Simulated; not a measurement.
# B6Si, a composed functional: a self-consistent calculation at fixed positions

Program: an electronic-structure code (development build), plane waves with its own PAW datasets. The cell is a known structure type with other elements put in, at an estimated volume, with no exact symmetry. It was generated, and needn't be a real material.

## Input

Lengths are in Å, energies in eV and positions fractional. Keys for the starting density, mixing and convergence are left out.

```yaml
crystal:
  lattice:
    - [4.22443358, -0.04902781, -0.09546864]
    - [-0.04902781, 4.06618625, 0.03324611]
    - [-0.09546864, 0.03324611, 4.19570581]
  atoms:
    - { symbol: B, position: [0.213703, 0.509278, 0.582371] }
    - { symbol: B, position: [0.519225, 0.180923, 0.518144] }
    - { symbol: B, position: [0.814863, 0.500147, 0.559672] }
    - { symbol: B, position: [0.488767, 0.854377, 0.522984] }
    - { symbol: B, position: [0.504688, 0.535476, 0.230971] }
    - { symbol: B, position: [0.483661, 0.478598, 0.791436] }
    - { symbol: Si, position: [0.976555, 0.976932, 0.04299] }
kpoints:
  mp_grid: { grid: [4, 5, 4], shift: [0.0, 0.0, 0.5] }
magnetization:
  spin_polarized: false
scf:
  occupations: { method: fermi_dirac }
  lower_state_search: "off"
hamiltonian:
  pseudopotentials: { kind: paw }
  xc:
    exchange: { pbe: { weight: 1.0, kappa: 0.631, mu: 0.128 } }
    correlation: pbe
basis:
  ecutwfc: 420
```

## Result

- Free energy: -1524.7955 eV per cell, -217.8279 eV per atom (its zero depends on the PAW datasets)
- Energy extrapolated to zero smearing: -1524.7830 eV per cell
- Valence electrons: 22
- k-points at the start of the run: 40
- Spin: not polarised

Electrons near each atom are the smooth valence density's integral over a sphere (radii in Å: B 1.15, Si 1.40). The spheres may overlap, only waves up to 11 Å⁻¹ are summed, and the values aren't ionic charges.

| Atom | Electrons |
|---|---|
| B 1 | 3.60 |
| B 2 | 3.79 |
| B 3 | 3.24 |
| B 4 | 3.61 |
| B 5 | 3.03 |
| B 6 | 3.74 |
| Si 7 | 2.47 |

Long-wave Fourier components of the smooth valence density, as its integral over the cell times exp(-iG·r), in electrons:

| h k l | d, Å | Re | Im |
|---|---|---|---|
| 1 0 0 | 4.220 | -5.06 | 0.08 |
| 0 0 1 | 4.192 | -5.11 | 1.77 |
| 0 1 0 | 4.065 | -4.06 | 0.28 |
| 1 0 -1 | 3.043 | 1.96 | 0.29 |
| 1 -1 0 | 2.962 | 0.93 | 0.17 |
| 0 1 1 | 2.941 | 1.67 | -1.07 |
| 1 0 1 | 2.909 | 2.62 | -0.21 |
| 0 1 -1 | 2.896 | 0.75 | 1.49 |
| 1 1 0 | 2.894 | 1.32 | 0.55 |
| 1 -1 -1 | 2.470 | 2.61 | 0.61 |
| 1 1 -1 | 2.405 | 2.62 | 0.26 |
| 1 -1 1 | 2.372 | 2.34 | -0.27 |
| 1 1 1 | 2.360 | 1.27 | -0.39 |
| 2 0 0 | 2.110 | 1.73 | 0.28 |

This state isn't known to be the ground state.
